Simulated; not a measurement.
# AsB2Os2, ωPBEh: a self-consistent calculation at fixed positions

Program: an electronic-structure code (development build), plane waves with its own PAW datasets. The cell is a known structure type with other elements put in, then strained and with its atoms displaced. It was generated, and needn't be a real material.

## Input

Lengths are in Å, energies in eV and positions fractional. Keys for the starting density, mixing and convergence are left out.

```yaml
crystal:
  lattice:
    - [-0.011264, 3.599258, 0.026273]
    - [3.625837, -0.011264, 0.009856]
    - [1.79576, 1.763271, -4.131368]
  atoms:
    - { symbol: As, position: [0.014554, 0.012653, 0.983878] }
    - { symbol: B, position: [0.383932, 0.373067, 0.244225] }
    - { symbol: B, position: [0.618431, 0.630883, 0.757753] }
    - { symbol: Os, position: [0.72685, 0.246782, 0.511526] }
    - { symbol: Os, position: [0.230416, 0.749064, 0.503163] }
kpoints:
  mp_grid: { grid: [3, 3, 3], shift: [0, 0, 0] }
magnetization:
  spin_polarized: false
scf:
  occupations: { method: methfessel_paxton, width: 0.031 }
hamiltonian:
  pseudopotentials: { kind: paw }
  xc: wpbeh
basis:
  ecutwfc: 420
```

## Result

The hybrid ran on the mesh above. Its free energy and density were then corrected to a 5×5×4 mesh, by adding the change that a PBE run showed between the two meshes.

- Free energy: -27915.5799 eV per cell, -5583.1160 eV per atom (its zero depends on the PAW datasets)
- Valence electrons: 53
- k-points at the start of the run: 14
- Spin: not polarised

Electrons near each atom are the smooth valence density's integral over a sphere (radii in Å: As 1.40, B 1.15, Os 1.40). The spheres may overlap, only waves up to 11 Å⁻¹ are summed, and the values aren't ionic charges.

| Atom | Electrons |
|---|---|
| As 1 | 14.17 |
| B 2 | 3.44 |
| B 3 | 3.53 |
| Os 4 | 15.87 |
| Os 5 | 15.84 |

Long-wave Fourier components of the smooth valence density, as its integral over the cell times exp(-iG·r), in electrons:

| h k l | d, Å | Re | Im |
|---|---|---|---|
| 0 0 1 | 4.149 | -11.5 | 2.29 |
| 0 1 0 | 3.329 | 8.48 | -0.81 |
| 1 0 0 | 3.320 | 7.90 | -0.95 |
| 0 1 1 | 3.316 | 8.52 | 0.26 |
| 1 0 1 | 3.284 | 7.98 | 0.12 |
| 1 -1 0 | 2.562 | -4.04 | -1.96 |
| 1 1 1 | 2.546 | -4.01 | -2.23 |
| 1 0 -1 | 2.209 | 9.17 | -1.42 |
| 0 1 -1 | 2.205 | 8.40 | -1.43 |
| 0 1 2 | 2.193 | 8.18 | 0.97 |
| 1 -1 -1 | 2.187 | 19.6 | 1.15 |
| 1 1 0 | 2.184 | 19.5 | 0.47 |
| 1 0 2 | 2.178 | 9.22 | 0.85 |
| 1 -1 1 | 2.174 | 19.4 | 1.59 |

This state isn't known to be the ground state.
